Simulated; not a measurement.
# F6FeNb, PBE +U: a self-consistent calculation at fixed positions

Program: an electronic-structure code (development build), plane waves with its own PAW datasets. The cell matches entry 1000244 of the Crystallography Open Database, at 1.023 times its volume per atom.

## Input

Lengths are in Å, energies in eV and positions fractional. Keys for the starting density, mixing and convergence are left out.

```yaml
crystal:
  lattice:
    - [2.71795993, 1.56921347, 4.75169856]
    - [-2.71795993, 1.56921347, 4.75169856]
    - [0.0, -3.13842695, 4.75169856]
  atoms:
    - { symbol: F, position: [0.3557, 0.1713, 0.7379] }
    - { symbol: F, position: [0.7379, 0.3557, 0.1713] }
    - { symbol: F, position: [0.1713, 0.7379, 0.3557] }
    - { symbol: F, position: [0.6443, 0.8287, 0.2621] }
    - { symbol: F, position: [0.2621, 0.6443, 0.8287] }
    - { symbol: F, position: [0.8287, 0.2621, 0.6443] }
    - { symbol: Fe, position: [0.0, 0.0, 0.0] }
    - { symbol: Nb, position: [0.5, 0.5, 0.5] }
kpoints:
  mp_grid: { grid: [4, 4, 4], shift: [0.0, 0.0, 0.0] }
magnetization:
  spin_polarized: true
scf:
  occupations: { method: fermi_dirac, width: 0.0112 }
hamiltonian:
  pseudopotentials: { kind: paw }
  xc: pbe
  hubbard:
    projectors: all-electron-ortho-atomic
    sites:
      - { species: Fe, l: d, u_eff: 6.48 }
      - { species: Nb, l: d, u_eff: 3.77 }
basis:
  ecutwfc: 420
```

## Result

- Free energy: -13882.8031 eV per cell, -1735.3504 eV per atom (its zero depends on the PAW datasets)
- Energy extrapolated to zero smearing: -13882.8031 eV per cell
- Valence electrons: 71
- k-points at the start of the run: 36 (the crystal's symmetry wasn't imposed)
- Spin: collinear
- Total spin moment of the cell: about 3.0 μB

Electrons near each atom are the smooth valence density's integral over a sphere (radii in Å: F 0.96, Fe 1.40, Nb 1.40). The spheres may overlap, only waves up to 11 Å⁻¹ are summed, and the values aren't ionic charges. The spin moments are the program's own, from other spheres that don't overlap.

| Atom | Electrons | Spin moment, μB |
|---|---|---|
| F 1 | 6.78 | 0.01 |
| F 2 | 6.78 | 0.01 |
| F 3 | 6.78 | -0.01 |
| F 4 | 6.78 | 0.01 |
| F 5 | 6.78 | 0.01 |
| F 6 | 6.78 | -0.01 |
| Fe 7 | 14.97 | 3.54 |
| Nb 8 | 12.21 | -0.46 |

Long-wave Fourier components of the smooth valence density, as its integral over the cell times exp(-iG·r), in electrons:

| h k l | d, Å | Re | Im |
|---|---|---|---|
| 1 1 1 | 4.752 | 0.44 | 0.00 |
| 0 1 0 | 4.470 | 1.33 | 0.00 |
| 1 0 0 | 4.470 | 1.41 | 0.00 |
| 0 0 1 | 4.470 | 1.39 | 0.00 |
| 0 1 1 | 3.928 | 29.3 | 0.00 |
| 1 0 1 | 3.928 | 29.3 | 0.00 |
| 1 1 0 | 3.928 | 29.3 | 0.00 |
| 1 2 1 | 2.841 | 10.4 | 0.00 |
| 2 1 1 | 2.841 | 10.3 | 0.00 |
| 1 1 2 | 2.841 | 10.3 | 0.00 |
| 1 -1 0 | 2.718 | 3.61 | 0.00 |
| 0 1 -1 | 2.718 | 3.57 | 0.00 |
| 1 0 -1 | 2.718 | 3.49 | 0.00 |
| 1 2 2 | 2.439 | 5.41 | 0.00 |

This state isn't known to be the ground state.
